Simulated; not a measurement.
# Cs4H8Rb2Mo, LDA: a self-consistent calculation at fixed positions

Program: an electronic-structure code (development build), plane waves with its own PAW datasets. The cell is a crystal's, with a point defect. It was generated, and needn't be a real material.

## Input

Lengths are in Å, energies in eV and positions fractional. Keys for the starting density, mixing and convergence are left out.

```yaml
crystal:
  lattice:
    - [-0.045097, 9.549429, -0.013526]
    - [4.750922, -0.022548, -0.030487]
    - [2.416227, 2.387628, -8.178737]
  atoms:
    - { symbol: Cs, position: [0.178749, 0.354555, 0.278732] }
    - { symbol: Cs, position: [0.680655, 0.353969, 0.278339] }
    - { symbol: Cs, position: [0.321399, 0.644632, 0.712987] }
    - { symbol: Cs, position: [0.81999, 0.644279, 0.71658] }
    - { symbol: H, position: [0.246721, 0.002769, 0.997452] }
    - { symbol: H, position: [0.750238, 0.998005, 0.001301] }
    - { symbol: H, position: [0.007287, 0.501963, 0.994932] }
    - { symbol: H, position: [0.500081, 0.507519, 0.001299] }
    - { symbol: Rb, position: [0.999311, 0.997173, 0.994947] }
    - { symbol: Rb, position: [0.495837, 0.990691, 0.000229] }
    - { symbol: H, position: [0.06704, 0.137264, 0.727216] }
    - { symbol: H, position: [0.570363, 0.134545, 0.726815] }
    - { symbol: H, position: [0.432799, 0.870662, 0.275709] }
    - { symbol: H, position: [0.933808, 0.860214, 0.273254] }
    - { symbol: Mo, position: [0.906976, 0.588394, 0.380307] }
kpoints:
  mp_grid: { grid: [2, 4, 3], shift: [0.5, 0.5, 0.0] }
magnetization:
  spin_polarized: false
scf:
  occupations: { method: fermi_dirac }
  lower_state_search: "off"
hamiltonian:
  pseudopotentials: { kind: paw }
  xc: lda
total_charge: 1
basis:
  ecutwfc: 420
```

## Result

- Free energy: -33320.9034 eV per cell, -2221.3936 eV per atom (its zero depends on the PAW datasets)
- Energy extrapolated to zero smearing: -33320.6323 eV per cell
- Valence electrons: 75
- k-points at the start of the run: 12
- Spin: not polarised

Electrons near each atom are the smooth valence density's integral over a sphere (radii in Å: Cs 1.40, H 0.66, Rb 1.40, Mo 1.40). The spheres may overlap, only waves up to 11 Å⁻¹ are summed, and the values aren't ionic charges.

| Atom | Electrons |
|---|---|
| Cs 1 | 6.67 |
| Cs 2 | 6.66 |
| Cs 3 | 6.64 |
| Cs 4 | 6.65 |
| H 5 | 0.56 |
| H 6 | 0.55 |
| H 7 | 0.55 |
| H 8 | 0.55 |
| Rb 9 | 7.58 |
| Rb 10 | 7.56 |
| H 11 | 0.54 |
| H 12 | 0.53 |
| H 13 | 0.53 |
| H 14 | 0.98 |
| Mo 15 | 12.87 |

Long-wave Fourier components of the smooth valence density, as its integral over the cell times exp(-iG·r), in electrons:

| h k l | d, Å | Re | Im |
|---|---|---|---|
| 1 0 0 | 9.158 | 10.9 | 6.99 |
| 0 0 1 | 8.160 | 4.06 | -8.52 |
| 1 0 1 | 7.187 | -2.81 | -11.9 |
| 1 0 -1 | 5.382 | -11.1 | 1.66 |
| 2 0 1 | 4.586 | 4.94 | -9.78 |
| 2 0 0 | 4.579 | 5.52 | 9.97 |
| 0 1 1 | 4.577 | 11.3 | 2.43 |
| 0 1 0 | 4.545 | -7.11 | 5.94 |
| 1 -1 0 | 4.228 | -4.33 | -8.94 |
| 1 1 1 | 4.209 | 7.10 | 7.07 |
| 1 0 2 | 4.195 | -5.17 | 8.98 |
| 0 0 2 | 4.080 | -5.33 | 9.46 |
| 1 -1 -1 | 3.988 | 9.28 | 3.43 |
| 1 1 0 | 3.931 | -9.67 | -0.74 |

This state isn't known to be the ground state.
